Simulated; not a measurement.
# Lu6CdGe, a composed functional: a self-consistent calculation at fixed positions

Program: an electronic-structure code (development build), plane waves with its own PAW datasets. The cell is a known structure type with other elements put in, at an estimated volume. It was generated, and needn't be a real material.

## Input

Lengths are in Å, energies in eV and positions fractional. Keys for the starting density, mixing and convergence are left out.

```yaml
crystal:
  lattice:
    - [6.455382, 0.0, 0.0]
    - [-3.227691, 5.590529, 0.0]
    - [0.0, -3.727016, 5.79822]
  atoms:
    - { symbol: Lu, position: [0.421, 0.23, 0.249] }
    - { symbol: Lu, position: [0.019, 0.44, 0.249] }
    - { symbol: Lu, position: [0.809, 0.828, 0.249] }
    - { symbol: Lu, position: [0.579, 0.77, 0.751] }
    - { symbol: Lu, position: [0.981, 0.56, 0.751] }
    - { symbol: Lu, position: [0.191, 0.172, 0.751] }
    - { symbol: Cd, position: [0.5, 0.0, 0.5] }
    - { symbol: Ge, position: [0.0, 0.0, 0.0] }
kpoints:
  mp_grid: { grid: [4, 4, 3], shift: [0.0, 0.0, 0.5] }
magnetization:
  spin_polarized: false
scf:
  occupations: { method: gaussian, width: 0.0105 }
  lower_state_search: "off"
hamiltonian:
  pseudopotentials: { kind: paw }
  xc: { exchange: { rpbe: 0.23, pbe: 0.77 }, correlation: pbe }
basis:
  ecutwfc: 420
```

## Result

- Free energy: -100961.2325 eV per cell, -12620.1541 eV per atom (its zero depends on the PAW datasets)
- Energy extrapolated to zero smearing: -100961.2320 eV per cell
- Valence electrons: 184
- k-points at the start of the run: 26
- Spin: not polarised

Electrons near each atom are the smooth valence density's integral over a sphere (radii in Å: Lu 1.40, Cd 1.40, Ge 1.40). The spheres may overlap, only waves up to 11 Å⁻¹ are summed, and the values aren't ionic charges.

| Atom | Electrons |
|---|---|
| Lu 1 | 22.95 |
| Lu 2 | 22.95 |
| Lu 3 | 22.95 |
| Lu 4 | 22.95 |
| Lu 5 | 22.95 |
| Lu 6 | 22.95 |
| Cd 7 | 18.92 |
| Ge 8 | 14.01 |

Long-wave Fourier components of the smooth valence density, as its integral over the cell times exp(-iG·r), in electrons:

| h k l | d, Å | Re | Im |
|---|---|---|---|
| 0 0 1 | 5.798 | -4.34 | 0.00 |
| 1 0 0 | 5.322 | 15.6 | 0.00 |
| 1 -1 0 | 5.322 | 15.6 | 0.00 |
| 0 1 -1 | 5.322 | 15.6 | 0.00 |
| 1 0 -1 | 4.703 | 14.8 | 0.00 |
| 1 -1 1 | 4.703 | 14.8 | 0.00 |
| 0 1 0 | 4.703 | 14.8 | 0.00 |
| 0 1 -2 | 3.433 | 37.6 | 0.00 |
| 1 0 1 | 3.433 | 37.6 | 0.00 |
| 1 -1 -1 | 3.433 | 37.6 | 0.00 |
| 1 1 -1 | 3.228 | -23.0 | 0.00 |
| 1 -2 1 | 3.228 | -23.0 | 0.00 |
| 2 -1 0 | 3.228 | -23.0 | 0.00 |
| 0 1 1 | 2.954 | -19.8 | 0.00 |

This state isn't known to be the ground state.
